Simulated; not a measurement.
# Nd2B2Li2, PBE: a self-consistent calculation at fixed positions

Program: an electronic-structure code (development build), plane waves with its own PAW datasets. The cell is a known structure type with other elements put in, at an estimated volume. It was generated, and needn't be a real material.

## Input

Lengths are in Å, energies in eV and positions fractional. Keys for the starting density, mixing and convergence are left out.

```yaml
crystal:
  lattice:
    - [3.8796347, 0.0, 0.0]
    - [1.93981735, -6.39948782, 0.0]
    - [0.0, 0.0, -3.59859908]
  atoms:
    - { symbol: Nd, position: [0.1386, 0.7228, 0.75], spin: 3, spin_axis: [-0.5612, -0.32372, -0.76175] }
    - { symbol: Nd, position: [0.8614, 0.2772, 0.25], spin: 3, spin_axis: [-0.76282, 0.50922, -0.39849] }
    - { symbol: B, position: [0.4624, 0.0752, 0.75] }
    - { symbol: B, position: [0.5376, 0.9248, 0.25] }
    - { symbol: Li, position: [0.3357, 0.3286, 0.75] }
    - { symbol: Li, position: [0.6643, 0.6714, 0.25] }
kpoints:
  mp_grid: { grid: [5, 3, 5], shift: [0.5, 0.5, 0.0] }
magnetization:
  noncollinear: true
  spin_orbit: false
scf:
  occupations: { method: fermi_dirac, width: 0.0217 }
hamiltonian:
  pseudopotentials: { kind: paw }
  xc: pbe
basis:
  ecutwfc: 420
```

## Result

- Free energy: -15377.3676 eV per cell, -2562.8946 eV per atom (its zero depends on the PAW datasets)
- Energy extrapolated to zero smearing: -15377.3633 eV per cell
- Valence electrons: 40
- k-points at the start of the run: 24
- Spin: spinor wavefunctions
- Total spin moment of the cell: about (-6.4, 0.9, -5.6) μB

Electrons near each atom are the smooth valence density's integral over a sphere (radii in Å: Nd 1.40, B 1.15, Li 1.40). The spheres may overlap, only waves up to 11 Å⁻¹ are summed, and the values aren't ionic charges. The spin moments are the program's own, under a smooth weight round each atom that overlaps its neighbours', so an atom can show some of a neighbour's spin and they needn't add up to the total.

| Atom | Electrons | Spin moment (x, y, z), μB |
|---|---|---|
| Nd 1 | 11.71 | -2.40, 0.34, -2.10 |
| Nd 2 | 11.71 | -2.40, 0.34, -2.10 |
| B 3 | 2.70 | -0.04, 0.01, -0.04 |
| B 4 | 2.70 | -0.04, 0.01, -0.04 |
| Li 5 | 3.92 | -0.20, 0.03, -0.17 |
| Li 6 | 3.92 | -0.20, 0.03, -0.17 |

Long-wave Fourier components of the smooth valence density, as its integral over the cell times exp(-iG·r), in electrons:

| h k l | d, Å | Re | Im |
|---|---|---|---|
| 0 1 0 | 6.399 | -1.78 | 0.00 |
| 1 0 0 | 3.713 | 4.91 | 0.00 |
| 1 1 0 | 3.713 | 4.91 | 0.00 |
| 0 2 0 | 3.200 | -13.9 | 0.00 |
| 0 1 1 | 3.137 | -8.74 | 0.00 |
| 0 1 -1 | 3.137 | 8.74 | 0.00 |
| 1 2 0 | 2.870 | -9.01 | 0.00 |
| 1 -1 0 | 2.870 | -9.01 | 0.00 |
| 1 0 1 | 2.584 | 11.5 | 0.00 |
| 1 0 -1 | 2.584 | -11.5 | 0.00 |
| 1 1 1 | 2.584 | -11.5 | 0.00 |
| 1 1 -1 | 2.584 | 11.5 | 0.00 |
| 0 2 1 | 2.391 | 2.02 | 0.00 |
| 0 2 -1 | 2.391 | -2.02 | 0.00 |

A later search on this cell and these settings reached a state 1.4 meV per atom lower, so the state above isn't the ground state. An open f shell has many self-consistent states, and a run often ends in a higher one.
